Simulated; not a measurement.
# Tm2Se6, r2SCAN: a self-consistent calculation at fixed positions

Program: an electronic-structure code (development build), plane waves with its own PAW datasets. The cell is a known structure type with other elements put in, at an estimated volume. It was generated, and needn't be a real material.

## Input

Lengths are in Å, energies in eV and positions fractional. Keys for the starting density, mixing and convergence are left out.

```yaml
crystal:
  lattice:
    - [3.754598, 0.0, 0.0]
    - [1.877299, -5.358216, 0.0]
    - [0.0, 0.0, -9.888144]
  atoms:
    - { symbol: Tm, position: [0.2357, 0.5286, 0.636] }
    - { symbol: Tm, position: [0.7643, 0.4714, 0.136] }
    - { symbol: Se, position: [0.636, 0.728, 0.419] }
    - { symbol: Se, position: [0.364, 0.272, 0.919] }
    - { symbol: Se, position: [0.9507, 0.0986, 0.642] }
    - { symbol: Se, position: [0.0493, 0.9014, 0.142] }
    - { symbol: Se, position: [0.6329, 0.7342, 0.841] }
    - { symbol: Se, position: [0.3671, 0.2658, 0.341] }
kpoints:
  mp_grid: { grid: [5, 4, 2], shift: [0.5, 0.0, 0.5] }
magnetization:
  spin_polarized: false
scf:
  occupations: { method: gaussian, width: 0.0386 }
  lower_state_search: standard
hamiltonian:
  pseudopotentials: { kind: paw }
  xc: r2scan
basis:
  ecutwfc: 500
```

## Result

- Free energy: -58718.4836 eV per cell, -7339.8105 eV per atom (its zero depends on the PAW datasets)
- Energy extrapolated to zero smearing: -58718.4727 eV per cell
- Valence electrons: 142
- k-points at the start of the run: 11
- Spin: not polarised

Electrons near each atom are the smooth valence density's integral over a sphere (radii in Å: Tm 1.40, Se 1.40). The spheres may overlap, only waves up to 11 Å⁻¹ are summed, and the values aren't ionic charges.

| Atom | Electrons |
|---|---|
| Tm 1 | 20.78 |
| Tm 2 | 20.78 |
| Se 3 | 14.76 |
| Se 4 | 14.76 |
| Se 5 | 14.81 |
| Se 6 | 14.81 |
| Se 7 | 14.78 |
| Se 8 | 14.78 |

Long-wave Fourier components of the smooth valence density, as its integral over the cell times exp(-iG·r), in electrons:

| h k l | d, Å | Re | Im |
|---|---|---|---|
| 0 1 0 | 5.358 | -22.8 | 0.00 |
| 0 0 2 | 4.944 | -8.12 | -17.1 |
| 0 1 1 | 4.711 | -2.45 | -3.40 |
| 0 1 -1 | 4.711 | 2.45 | -3.40 |
| 0 1 2 | 3.634 | -0.20 | 9.33 |
| 0 1 -2 | 3.634 | -0.20 | -9.33 |
| 1 0 0 | 3.543 | -5.77 | 0.00 |
| 1 1 0 | 3.543 | -5.77 | 0.00 |
| 1 0 1 | 3.336 | 13.6 | 11.4 |
| 1 0 -1 | 3.336 | -13.6 | 11.4 |
| 1 1 1 | 3.336 | -13.6 | -11.4 |
| 1 1 -1 | 3.336 | 13.6 | -11.4 |
| 1 0 2 | 2.880 | -6.04 | -47.0 |
| 1 0 -2 | 2.880 | -6.04 | 47.0 |

This state isn't known to be the ground state.
